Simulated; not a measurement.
# Sm4Sb4, PBE +U: a self-consistent calculation at fixed positions

Program: an electronic-structure code (development build), plane waves with its own PAW datasets. The cell is a known structure type with other elements put in, at an estimated volume. It was generated, and needn't be a real material.

## Input

Lengths are in Å, energies in eV and positions fractional. Keys for the starting density, mixing and convergence are left out.

```yaml
crystal:
  lattice:
    - [2.33990084, 4.05282865, 0.0]
    - [7.01970454, -4.05282865, 0.0]
    - [0.0, 0.0, 6.5093135]
  atoms:
    - { symbol: Sm, position: [0.0, 0.0, 0.0] }
    - { symbol: Sm, position: [0.5, 0.5, 0.0] }
    - { symbol: Sm, position: [0.0, 0.0, 0.5] }
    - { symbol: Sm, position: [0.5, 0.5, 0.5] }
    - { symbol: Sb, position: [0.0, 0.3333, 0.25] }
    - { symbol: Sb, position: [0.5, 0.8333, 0.25] }
    - { symbol: Sb, position: [0.49995, 0.16665, 0.75] }
    - { symbol: Sb, position: [0.99995, 0.66665, 0.75] }
kpoints:
  mp_grid: { grid: [4, 3, 3], shift: [0.0, 0.5, 0.0] }
magnetization:
  spin_polarized: true
scf:
  occupations: { method: fermi_dirac }
hamiltonian:
  pseudopotentials: { kind: paw }
  xc: pbe
  hubbard:
    projectors: all-electron-ortho-atomic
    sites: [{ species: Sm, l: f, u_eff: 7.47 }]
basis:
  ecutwfc: 420
```

## Result

- Free energy: -58916.8862 eV per cell, -7364.6108 eV per atom (its zero depends on the PAW datasets)
- Energy extrapolated to zero smearing: -58916.7364 eV per cell
- Valence electrons: 124
- k-points at the start of the run: 19 (the crystal's symmetry wasn't imposed)
- Spin: collinear
- Total spin moment of the cell: about 0.0 μB

Electrons near each atom are the smooth valence density's integral over a sphere (radii in Å: Sm 1.40, Sb 1.40). The spheres may overlap, only waves up to 11 Å⁻¹ are summed, and the values aren't ionic charges. The spin moments are the program's own, from other spheres that don't overlap.

| Atom | Electrons | Spin moment, μB |
|---|---|---|
| Sm 1 | 13.93 | 5.88 |
| Sm 2 | 13.93 | 5.88 |
| Sm 3 | 13.93 | -5.88 |
| Sm 4 | 13.93 | -5.88 |
| Sb 5 | 13.22 | 0.00 |
| Sb 6 | 13.22 | 0.00 |
| Sb 7 | 13.22 | 0.00 |
| Sb 8 | 13.22 | 0.00 |

Long-wave Fourier components of the smooth valence density, as its integral over the cell times exp(-iG·r), in electrons:

| h k l | d, Å | Re | Im |
|---|---|---|---|
| 1 -1 0 | 4.053 | 22.4 | 0.00 |
| 0 2 0 | 4.053 | 22.4 | -0.01 |
| 1 1 0 | 4.053 | 22.4 | -0.01 |
| 1 -1 1 | 3.441 | 34.3 | 0.00 |
| 1 -1 -1 | 3.441 | -34.3 | 0.00 |
| 0 2 1 | 3.441 | 34.2 | 0.01 |
| 0 2 -1 | 3.441 | -34.2 | -0.01 |
| 1 1 1 | 3.441 | -34.3 | -0.01 |
| 1 1 -1 | 3.441 | 34.3 | 0.01 |
| 0 0 2 | 3.255 | -0.09 | 0.00 |
| 1 -1 2 | 2.538 | 45.0 | 0.00 |
| 1 -1 -2 | 2.538 | 45.0 | 0.00 |
| 0 2 2 | 2.538 | 45.0 | 0.00 |
| 0 2 -2 | 2.538 | 45.0 | 0.00 |

This state isn't known to be the ground state. An open f shell has many self-consistent states, and a run often ends in a higher one.
